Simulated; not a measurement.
# NdSi2Mn2Pt4P8, PBE: a self-consistent calculation at fixed positions

Program: an electronic-structure code (development build), plane waves with its own PAW datasets. The cell is a stack of two films. It was generated, and needn't be a real material.

## Input

Lengths are in Å, energies in eV and positions fractional. Keys for the starting density, mixing and convergence are left out.

```yaml
crystal:
  lattice:
    - [5.762547, 0.050533, 0.076135]
    - [0.048902, 5.679258, 0.068326]
    - [0.118375, 0.109776, 8.84396]
  atoms:
    - { symbol: Nd, position: [0.37565, 0.464158, 0.131695] }
    - { symbol: Si, position: [0.606148, 0.940811, 0.063381] }
    - { symbol: Si, position: [0.186426, 0.960184, 0.206451] }
    - { symbol: Mn, position: [0.870916, 0.208319, 0.130826] }
    - { symbol: Mn, position: [0.898619, 0.707704, 0.132661] }
    - { symbol: Pt, position: [0.545208, 0.935008, 0.790148] }
    - { symbol: Pt, position: [0.038474, 0.446374, 0.781797] }
    - { symbol: Pt, position: [0.550897, 0.432872, 0.479324] }
    - { symbol: Pt, position: [0.035448, 0.922288, 0.478879] }
    - { symbol: P, position: [0.928143, 0.318601, 0.406979] }
    - { symbol: P, position: [0.43197, 0.040656, 0.550517] }
    - { symbol: P, position: [0.170449, 0.820029, 0.859809] }
    - { symbol: P, position: [0.673099, 0.543299, 0.706817] }
    - { symbol: P, position: [0.16695, 0.562852, 0.549008] }
    - { symbol: P, position: [0.666996, 0.808724, 0.393977] }
    - { symbol: P, position: [0.92764, 0.066995, 0.715239] }
    - { symbol: P, position: [0.436224, 0.324168, 0.871138] }
kpoints:
  mp_grid: { grid: [3, 3, 2], shift: [0.5, 0.5, 0.0] }
magnetization:
  spin_polarized: false
scf:
  occupations: { method: fermi_dirac }
  lower_state_search: "off"
hamiltonian:
  pseudopotentials: { kind: paw }
  xc: pbe
basis:
  ecutwfc: 420
```

## Result

- Free energy: -72538.6676 eV per cell, -4266.9804 eV per atom (its zero depends on the PAW datasets)
- Energy extrapolated to zero smearing: -72538.2407 eV per cell
- Valence electrons: 164
- k-points at the start of the run: 10
- Spin: not polarised

Electrons near each atom are the smooth valence density's integral over a sphere (radii in Å: Nd 1.40, Si 1.40, Mn 1.40, Pt 1.40, P 1.39). The spheres may overlap, only waves up to 11 Å⁻¹ are summed, and the values aren't ionic charges.

| Atom | Electrons |
|---|---|
| Nd 1 | 11.65 |
| Si 2 | 3.64 |
| Si 3 | 3.42 |
| Mn 4 | 14.45 |
| Mn 5 | 14.51 |
| Pt 6 | 17.44 |
| Pt 7 | 17.38 |
| Pt 8 | 17.44 |
| Pt 9 | 17.46 |
| P 10 | 4.74 |
| P 11 | 4.84 |
| P 12 | 4.69 |
| P 13 | 5.03 |
| P 14 | 5.11 |
| P 15 | 4.73 |
| P 16 | 4.90 |
| P 17 | 4.83 |

Long-wave Fourier components of the smooth valence density, as its integral over the cell times exp(-iG·r), in electrons:

| h k l | d, Å | Re | Im |
|---|---|---|---|
| 0 0 1 | 8.840 | -5.74 | 6.20 |
| 1 0 0 | 5.760 | 11.6 | 11.5 |
| 0 1 0 | 5.677 | -6.55 | 1.29 |
| 1 0 1 | 4.885 | 12.5 | -6.33 |
| 0 1 1 | 4.830 | -3.64 | 2.05 |
| 1 0 -1 | 4.769 | -3.80 | 12.7 |
| 0 1 -1 | 4.726 | -1.71 | -4.93 |
| 0 0 2 | 4.420 | -0.48 | -12.1 |
| 1 1 0 | 4.078 | 5.37 | 9.72 |
| 1 -1 0 | 4.010 | 2.91 | 1.43 |
| 1 1 1 | 3.755 | -15.7 | -23.2 |
| 1 1 -1 | 3.654 | -28.7 | 30.0 |
| 1 -1 1 | 3.653 | -27.5 | -5.37 |
| 1 -1 -1 | 3.650 | -6.08 | 41.7 |

This state isn't known to be the ground state.
